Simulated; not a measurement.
# Se4Cm2, B3LYP: a self-consistent calculation at fixed positions

Program: an electronic-structure code (development build), plane waves with its own PAW datasets. The cell matches entry 9008340 of the Crystallography Open Database, at 0.973 times its volume per atom.

## Input

Lengths are in Å, energies in eV and positions fractional. Keys for the starting density, mixing and convergence are left out.

```yaml
crystal:
  lattice:
    - [4.059379, 0.0, 0.0]
    - [0.0, 4.059379, 0.0]
    - [0.0, 0.0, 8.294176]
  atoms:
    - { symbol: Se, position: [0.0, 0.0, 0.0], spin: 0.0 }
    - { symbol: Se, position: [0.5, 0.5, 0.0], spin: 0.0 }
    - { symbol: Se, position: [0.5, 0.0, 0.63], spin: 0.0 }
    - { symbol: Se, position: [0.0, 0.5, 0.37], spin: 0.0 }
    - { symbol: Cm, position: [0.5, 0.0, 0.27], spin: 7.0 }
    - { symbol: Cm, position: [0.0, 0.5, 0.73], spin: 7.0 }
kpoints:
  mp_grid: { grid: [3, 3, 1], shift: [0, 0, 0] }
magnetization:
  spin_polarized: true
scf:
  occupations: { method: fermi_dirac }
hamiltonian:
  pseudopotentials: { kind: paw }
  xc: b3lyp
basis:
  ecutwfc: 420
```

## Result

The hybrid ran on the mesh above. Its free energy and density were then corrected to a 5×5×2 mesh, by adding the change that a BLYP run showed between the two meshes.

- Free energy: -54331.5777 eV per cell, -9055.2629 eV per atom (its zero depends on the PAW datasets)
- Valence electrons: 100
- Spin: collinear
- Total spin moment of the cell: about 13.8 μB

Electrons near each atom are the smooth valence density's integral over a sphere (radii in Å: Se 1.40, Cm 1.40). The spheres may overlap, only waves up to 11 Å⁻¹ are summed, and the values aren't ionic charges. The spin moments are the program's own, from other spheres that don't overlap.

| Atom | Electrons | Spin moment, μB |
|---|---|---|
| Se 1 | 15.06 | -0.09 |
| Se 2 | 15.06 | -0.09 |
| Se 3 | 15.23 | -0.02 |
| Se 4 | 15.23 | -0.02 |
| Cm 5 | 15.30 | 6.79 |
| Cm 6 | 15.30 | 6.79 |

Long-wave Fourier components of the smooth valence density, as its integral over the cell times exp(-iG·r), in electrons:

| h k l | d, Å | Re | Im |
|---|---|---|---|
| 0 0 1 | 8.294 | 5.35 | 0.00 |
| 0 0 2 | 4.147 | 0.05 | 0.00 |
| 0 1 1 | 3.646 | 0.00 | -4.59 |
| 0 1 -1 | 3.646 | 0.00 | 4.59 |
| 1 0 1 | 3.646 | 0.00 | 4.59 |
| 1 0 -1 | 3.646 | 0.00 | -4.59 |
| 0 1 2 | 2.901 | 0.00 | -16.9 |
| 0 1 -2 | 2.901 | 0.00 | 16.9 |
| 1 0 2 | 2.901 | 0.00 | 16.9 |
| 1 0 -2 | 2.901 | 0.00 | -16.9 |
| 1 1 0 | 2.870 | -18.3 | 0.00 |
| 1 -1 0 | 2.870 | -18.4 | 0.00 |
| 0 0 3 | 2.765 | 42.8 | 0.00 |
| 1 1 1 | 2.713 | 36.6 | 0.00 |

This state isn't known to be the ground state. An open f shell has many self-consistent states, and a run often ends in a higher one.
